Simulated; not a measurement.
# I6Tl2Pb2, r2SCAN: a self-consistent calculation at fixed positions

Program: an electronic-structure code (development build), plane waves with its own PAW datasets. The cell is strained, with displaced atoms. It was generated, and needn't be a real material.

## Input

Lengths are in Å, energies in eV and positions fractional. Keys for the starting density, mixing and convergence are left out.

```yaml
crystal:
  lattice:
    - [4.605047, -0.000356, 0.004169]
    - [2.303096, -7.366166, -0.022861]
    - [-0.010688, -0.039742, -11.788545]
  atoms:
    - { symbol: I, position: [0.924819, 0.146879, 0.747374] }
    - { symbol: I, position: [0.071614, 0.853356, 0.244305] }
    - { symbol: Tl, position: [0.265033, 0.509008, 0.761726] }
    - { symbol: Tl, position: [0.725994, 0.518881, 0.256035] }
    - { symbol: I, position: [0.593559, 0.744471, 0.937033] }
    - { symbol: I, position: [0.387711, 0.273993, 0.463404] }
    - { symbol: I, position: [0.348777, 0.32547, 0.048125] }
    - { symbol: I, position: [0.589717, 0.736257, 0.558095] }
    - { symbol: Pb, position: [0.989586, 0.018853, 0.992096] }
    - { symbol: Pb, position: [0.979417, 0.016461, 0.471324] }
kpoints:
  mp_grid: { grid: [4, 3, 2], shift: [0.0, 0.0, 0.5] }
magnetization:
  spin_polarized: false
scf:
  occupations: { method: fermi_dirac }
  lower_state_search: "off"
hamiltonian:
  pseudopotentials: { kind: paw }
  xc: r2scan
basis:
  ecutwfc: 500
```

## Result

- Free energy: -91933.9654 eV per cell, -9193.3965 eV per atom (its zero depends on the PAW datasets)
- Energy extrapolated to zero smearing: -91933.9654 eV per cell
- Valence electrons: 156
- k-points at the start of the run: 12
- Spin: not polarised

Electrons near each atom are the smooth valence density's integral over a sphere (radii in Å: I 1.40, Tl 1.40, Pb 1.40). The spheres may overlap, only waves up to 11 Å⁻¹ are summed, and the values aren't ionic charges.

| Atom | Electrons |
|---|---|
| I 1 | 15.10 |
| I 2 | 15.13 |
| Tl 3 | 11.12 |
| Tl 4 | 11.12 |
| I 5 | 15.11 |
| I 6 | 15.14 |
| I 7 | 15.09 |
| I 8 | 15.10 |
| Pb 9 | 11.85 |
| Pb 10 | 11.92 |

Long-wave Fourier components of the smooth valence density, as the integral over the cell of the density times exp(-iG·r), in electrons:

| h k l | d, Å | Re | Im |
|---|---|---|---|
| 0 0 1 | 11.788 | 0.44 | 1.88 |
| 0 1 0 | 7.366 | 9.03 | 1.08 |
| 0 1 1 | 6.266 | 2.24 | 2.25 |
| 0 1 -1 | 6.228 | -9.54 | 1.52 |
| 0 0 2 | 5.894 | 18.0 | 4.76 |
| 0 1 2 | 4.617 | 13.6 | -1.43 |
| 0 1 -2 | 4.587 | 15.1 | -10.7 |
| 1 1 0 | 4.396 | 19.2 | -0.14 |
| 1 0 0 | 4.395 | 1.36 | -2.75 |
| 1 0 -1 | 4.123 | 6.40 | 0.77 |
| 1 1 1 | 4.119 | 8.17 | -0.06 |
| 1 1 -1 | 4.118 | -6.79 | 2.84 |
| 1 0 1 | 4.113 | -0.30 | -7.86 |
| 0 0 3 | 3.929 | -3.38 | 1.42 |

This state isn't known to be the ground state.
